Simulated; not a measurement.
# Ni6N2, a composed functional: a self-consistent calculation at fixed positions

Program: an electronic-structure code (development build), plane waves with its own PAW datasets. The cell is a known structure type with other elements put in, at an estimated volume. It was generated, and needn't be a real material.

## Input

Lengths are in Å, energies in eV and positions fractional. Keys for the starting density, mixing and convergence are left out.

```yaml
crystal:
  lattice:
    - [4.732449, 0.0, 0.0]
    - [-2.366225, 4.098426, 0.0]
    - [0.0, 0.0, 4.357925]
  atoms:
    - { symbol: Ni, position: [0.3333, 0.3333, 0.25] }
    - { symbol: Ni, position: [0.6667, 0.0, 0.25] }
    - { symbol: Ni, position: [0.0, 0.6667, 0.25] }
    - { symbol: Ni, position: [0.6667, 0.6667, 0.75] }
    - { symbol: Ni, position: [0.0, 0.3333, 0.75] }
    - { symbol: Ni, position: [0.3333, 0.0, 0.75] }
    - { symbol: "N", position: [0.3333, 0.6667, 0.5] }
    - { symbol: "N", position: [0.6667, 0.3333, 0.0] }
kpoints:
  mp_grid: { grid: [5, 5, 4], shift: [0.0, 0.0, 0.5] }
magnetization:
  spin_polarized: false
scf:
  occupations: { method: fermi_dirac }
  lower_state_search: "off"
hamiltonian:
  pseudopotentials: { kind: paw }
  xc: { exchange: rpbe, correlation: vwn5 }
total_charge: 2
basis:
  ecutwfc: 420
```

## Result

- Free energy: -36066.9522 eV per cell, -4508.3690 eV per atom (its zero depends on the PAW datasets)
- Energy extrapolated to zero smearing: -36066.8039 eV per cell
- Valence electrons: 116
- k-points at the start of the run: 18
- Spin: not polarised

Electrons near each atom are the smooth valence density's integral over a sphere (radii in Å: Ni 1.38, N 1.02). The spheres may overlap, only waves up to 11 Å⁻¹ are summed, and the values aren't ionic charges.

| Atom | Electrons |
|---|---|
| Ni 1 | 17.75 |
| Ni 2 | 17.75 |
| Ni 3 | 17.75 |
| Ni 4 | 17.75 |
| Ni 5 | 17.75 |
| Ni 6 | 17.75 |
| N 7 | 4.97 |
| N 8 | 4.97 |

Long-wave Fourier components of the smooth valence density, as its integral over the cell times exp(-iG·r), in electrons:

| h k l | d, Å | Re | Im |
|---|---|---|---|
| 0 1 0 | 4.098 | -3.93 | 0.00 |
| 1 0 0 | 4.098 | -3.93 | 0.00 |
| 1 -1 0 | 4.098 | -3.93 | 0.00 |
| 0 1 1 | 2.986 | 0.00 | -5.66 |
| 0 1 -1 | 2.986 | 0.00 | -5.66 |
| 1 0 1 | 2.986 | 0.00 | 5.66 |
| 1 0 -1 | 2.986 | 0.00 | 5.66 |
| 1 -1 1 | 2.986 | 0.00 | -5.66 |
| 1 -1 -1 | 2.986 | 0.00 | -5.66 |
| 1 1 0 | 2.366 | -30.3 | 0.00 |
| 1 -2 0 | 2.366 | -30.3 | 0.00 |
| 2 -1 0 | 2.366 | -30.3 | 0.00 |
| 0 0 2 | 2.179 | -62.5 | 0.00 |
| 1 1 1 | 2.079 | 56.2 | 0.00 |

This state isn't known to be the ground state.
